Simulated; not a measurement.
# Si2Mn2Tb, PBE: a self-consistent calculation at fixed positions

Program: an electronic-structure code (development build), plane waves with its own PAW datasets. The cell is strained, with displaced atoms. It was generated, and needn't be a real material.

## Input

Lengths are in Å, energies in eV and positions fractional. Keys for the starting density, mixing and convergence are left out.

```yaml
crystal:
  lattice:
    - [0.087035, 4.029569, 0.022232]
    - [3.994458, 0.087035, 0.024377]
    - [2.008281, 2.028693, -5.265661]
  atoms:
    - { symbol: Si, position: [0.395865, 0.385165, 0.245431] }
    - { symbol: Si, position: [0.63441, 0.64598, 0.745561] }
    - { symbol: Mn, position: [0.780014, 0.208655, 0.484247], spin: 4.5 }
    - { symbol: Mn, position: [0.23296, 0.71537, 0.515882], spin: 4.5 }
    - { symbol: Tb, position: [0.995646, 0.989291, 0.010368], spin: -6.0 }
kpoints:
  mp_grid: { grid: [5, 5, 4], shift: [0.0, 0.0, 0.5] }
magnetization:
  spin_polarized: true
scf:
  occupations: { method: methfessel_paxton, width: 0.0447 }
hamiltonian:
  pseudopotentials: { kind: paw }
  xc: pbe
basis:
  ecutwfc: 420
```

## Result

- Free energy: -19015.3883 eV per cell, -3803.0777 eV per atom (its zero depends on the PAW datasets)
- Energy extrapolated to zero smearing: -19015.3883 eV per cell
- Valence electrons: 57
- k-points at the start of the run: 50
- Spin: collinear
- Total spin moment of the cell: about -2.3 μB

Electrons near each atom are the smooth valence density's integral over a sphere (radii in Å: Si 1.40, Mn 1.40, Tb 1.40). The spheres may overlap, only waves up to 11 Å⁻¹ are summed, and the values aren't ionic charges. The spin moments are the program's own, from other spheres that don't overlap.

| Atom | Electrons | Spin moment, μB |
|---|---|---|
| Si 1 | 3.63 | -0.06 |
| Si 2 | 3.71 | -0.06 |
| Mn 3 | 14.73 | 1.79 |
| Mn 4 | 14.70 | 1.88 |
| Tb 5 | 16.70 | -5.96 |

Long-wave Fourier components of the smooth valence density, as its integral over the cell times exp(-iG·r), in electrons:

| h k l | d, Å | Re | Im |
|---|---|---|---|
| 0 0 1 | 5.288 | -10.6 | -1.01 |
| 1 0 0 | 3.777 | 14.3 | 0.49 |
| 1 0 1 | 3.750 | 9.81 | -0.30 |
| 0 1 0 | 3.749 | 11.4 | 1.27 |
| 0 1 1 | 3.720 | 7.98 | -0.45 |
| 1 1 1 | 2.898 | -6.87 | -4.06 |
| 1 -1 0 | 2.775 | -6.30 | 4.99 |
| 1 0 -1 | 2.667 | 6.66 | 1.02 |
| 0 1 -1 | 2.658 | 12.8 | 1.54 |
| 0 0 2 | 2.644 | 27.4 | -1.45 |
| 1 0 2 | 2.639 | 10.3 | -1.07 |
| 0 1 2 | 2.627 | 15.3 | 0.26 |
| 1 1 0 | 2.559 | 28.0 | 4.62 |
| 1 1 2 | 2.524 | 27.9 | 3.29 |

This state isn't known to be the ground state. An open f shell has many self-consistent states, and a run often ends in a higher one.
